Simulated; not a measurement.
# Pb4Y2, r2SCAN0: a self-consistent calculation at fixed positions

Program: an electronic-structure code (development build), plane waves with its own PAW datasets. The cell is strained, with displaced atoms. It was generated, and needn't be a real material.

## Input

Lengths are in Å, energies in eV and positions fractional. Keys for the starting density, mixing and convergence are left out.

```yaml
crystal:
  lattice:
    - [4.690182, 0.016049, -0.00515]
    - [2.316062, -8.33043, -0.025523]
    - [0.005037, -0.012408, -4.553692]
  atoms:
    - { symbol: Pb, position: [0.440393, 0.141665, 0.755688] }
    - { symbol: Pb, position: [0.597208, 0.844801, 0.247479] }
    - { symbol: "Y", position: [0.105832, 0.803889, 0.728252] }
    - { symbol: "Y", position: [0.919923, 0.188825, 0.255428] }
    - { symbol: Pb, position: [0.728681, 0.503763, 0.778912] }
    - { symbol: Pb, position: [0.242123, 0.496412, 0.246482] }
kpoints:
  mp_grid: { grid: [3, 1, 3], shift: [0, 0, 0] }
magnetization:
  spin_polarized: false
scf:
  occupations: { method: fermi_dirac }
hamiltonian:
  pseudopotentials: { kind: paw }
  xc: r2scan0
basis:
  ecutwfc: 500
```

## Result

The hybrid ran on the mesh above. Its free energy and density were then corrected to a 4×2×4 mesh, by adding the change that an r2SCAN run showed between the two meshes.

- Free energy: -55394.9017 eV per cell, -9232.4836 eV per atom (its zero depends on the PAW datasets)
- Valence electrons: 78
- k-points at the start of the run: 5
- Spin: not polarised

Electrons near each atom are the smooth valence density's integral over a sphere (radii in Å: Pb 1.40, Y 1.40). The spheres may overlap, only waves up to 11 Å⁻¹ are summed, and the values aren't ionic charges.

| Atom | Electrons |
|---|---|
| Pb 1 | 12.09 |
| Pb 2 | 12.09 |
| Y 3 | 8.71 |
| Y 4 | 8.69 |
| Pb 5 | 12.05 |
| Pb 6 | 12.05 |

Long-wave Fourier components of the smooth valence density, as its integral over the cell times exp(-iG·r), in electrons:

| h k l | d, Å | Re | Im |
|---|---|---|---|
| 0 1 0 | 8.338 | -3.42 | 0.82 |
| 0 0 1 | 4.554 | 1.36 | -0.23 |
| 1 0 0 | 4.523 | -6.61 | 1.05 |
| 1 1 0 | 4.507 | -6.25 | 0.76 |
| 0 2 0 | 4.169 | 3.45 | -0.99 |
| 0 1 1 | 4.006 | 0.34 | -0.29 |
| 0 1 -1 | 3.987 | -4.43 | -1.27 |
| 1 -1 0 | 3.597 | -4.12 | 0.82 |
| 1 2 0 | 3.572 | -6.61 | 0.28 |
| 1 0 1 | 3.210 | -3.61 | -1.28 |
| 1 1 1 | 3.209 | 1.66 | 0.84 |
| 1 0 -1 | 3.208 | 0.99 | 4.48 |
| 1 1 -1 | 3.197 | -3.62 | -3.75 |
| 0 2 1 | 3.083 | 10.7 | 0.33 |

This state isn't known to be the ground state.
